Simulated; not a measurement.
# Cu2Mo2C4H4La2, a composed functional: a self-consistent calculation at fixed positions

Program: an electronic-structure code (development build), plane waves with its own PAW datasets. The cell is a stack of two films. It was generated, and needn't be a real material.

## Input

Lengths are in Å, energies in eV and positions fractional. Keys for the starting density, mixing and convergence are left out.

```yaml
crystal:
  lattice:
    - [3.671369, 0.012018, -0.012597]
    - [-0.799641, 5.483148, -0.005731]
    - [-0.034433, -0.015616, 10.027675]
  atoms:
    - { symbol: Cu, position: [0.970366, 0.197442, 0.16043] }
    - { symbol: Cu, position: [0.411327, 0.119122, 0.390947] }
    - { symbol: Mo, position: [0.216132, 0.758396, 0.054082] }
    - { symbol: Mo, position: [0.651433, 0.640279, 0.28231] }
    - { symbol: C, position: [0.089841, 0.506159, 0.195624] }
    - { symbol: C, position: [0.589443, 0.420258, 0.418888] }
    - { symbol: C, position: [0.796892, 0.868437, 0.131834] }
    - { symbol: C, position: [0.267381, 0.771238, 0.380277] }
    - { symbol: H, position: [0.59427, 0.245152, 0.603984] }
    - { symbol: H, position: [0.051991, 0.755221, 0.833611] }
    - { symbol: H, position: [0.595288, 0.74852, 0.602169] }
    - { symbol: H, position: [0.085745, 0.248026, 0.837026] }
    - { symbol: La, position: [0.085804, 0.979855, 0.605295] }
    - { symbol: La, position: [0.573023, 0.47161, 0.82561] }
kpoints:
  mp_grid: { grid: [5, 4, 2], shift: [0.0, 0.0, 0.0] }
magnetization:
  spin_polarized: false
scf:
  occupations: { method: fermi_dirac }
  lower_state_search: "off"
hamiltonian:
  pseudopotentials: { kind: paw }
  xc:
    exchange: { pbe: { weight: 1.0, kappa: 0.52, mu: 0.2664 } }
    correlation: { pbe: { weight: 1.0, beta: 0.0612 } }
basis:
  ecutwfc: 420
```

## Result

- Free energy: -36864.2522 eV per cell, -2633.1609 eV per atom (its zero depends on the PAW datasets)
- Energy extrapolated to zero smearing: -36864.1359 eV per cell
- Valence electrons: 108
- k-points at the start of the run: 22
- Spin: not polarised

Electrons near each atom are the smooth valence density's integral over a sphere (radii in Å: Cu 1.40, Mo 1.40, C 1.06, H 0.66, La 1.40). The spheres may overlap, only waves up to 11 Å⁻¹ are summed, and the values aren't ionic charges.

| Atom | Electrons |
|---|---|
| Cu 1 | 19.12 |
| Cu 2 | 19.28 |
| Mo 3 | 12.96 |
| Mo 4 | 13.57 |
| C 5 | 4.06 |
| C 6 | 3.90 |
| C 7 | 4.09 |
| C 8 | 3.71 |
| H 9 | 0.65 |
| H 10 | 0.65 |
| H 11 | 0.68 |
| H 12 | 0.70 |
| La 13 | 8.34 |
| La 14 | 8.26 |

Long-wave Fourier components of the smooth valence density, as its integral over the cell times exp(-iG·r), in electrons:

| h k l | d, Å | Re | Im |
|---|---|---|---|
| 0 0 1 | 10.027 | -0.81 | -37.8 |
| 0 1 0 | 5.486 | 8.11 | -3.95 |
| 0 0 2 | 5.014 | -9.15 | -1.90 |
| 0 1 -1 | 4.819 | -5.81 | 13.4 |
| 0 1 1 | 4.806 | -16.0 | 3.02 |
| 0 1 -2 | 3.707 | 8.99 | 12.4 |
| 0 1 2 | 3.695 | 13.1 | -2.51 |
| 1 0 0 | 3.635 | -0.63 | -7.13 |
| 1 0 -1 | 3.425 | 20.6 | 4.69 |
| 1 0 1 | 3.409 | 21.4 | -0.23 |
| 0 0 3 | 3.342 | -5.37 | -15.3 |
| 1 -1 0 | 3.248 | 4.73 | -7.68 |
| 1 -1 -1 | 3.094 | -11.0 | 18.8 |
| 1 -1 1 | 3.086 | 2.74 | 23.1 |

This state isn't known to be the ground state.
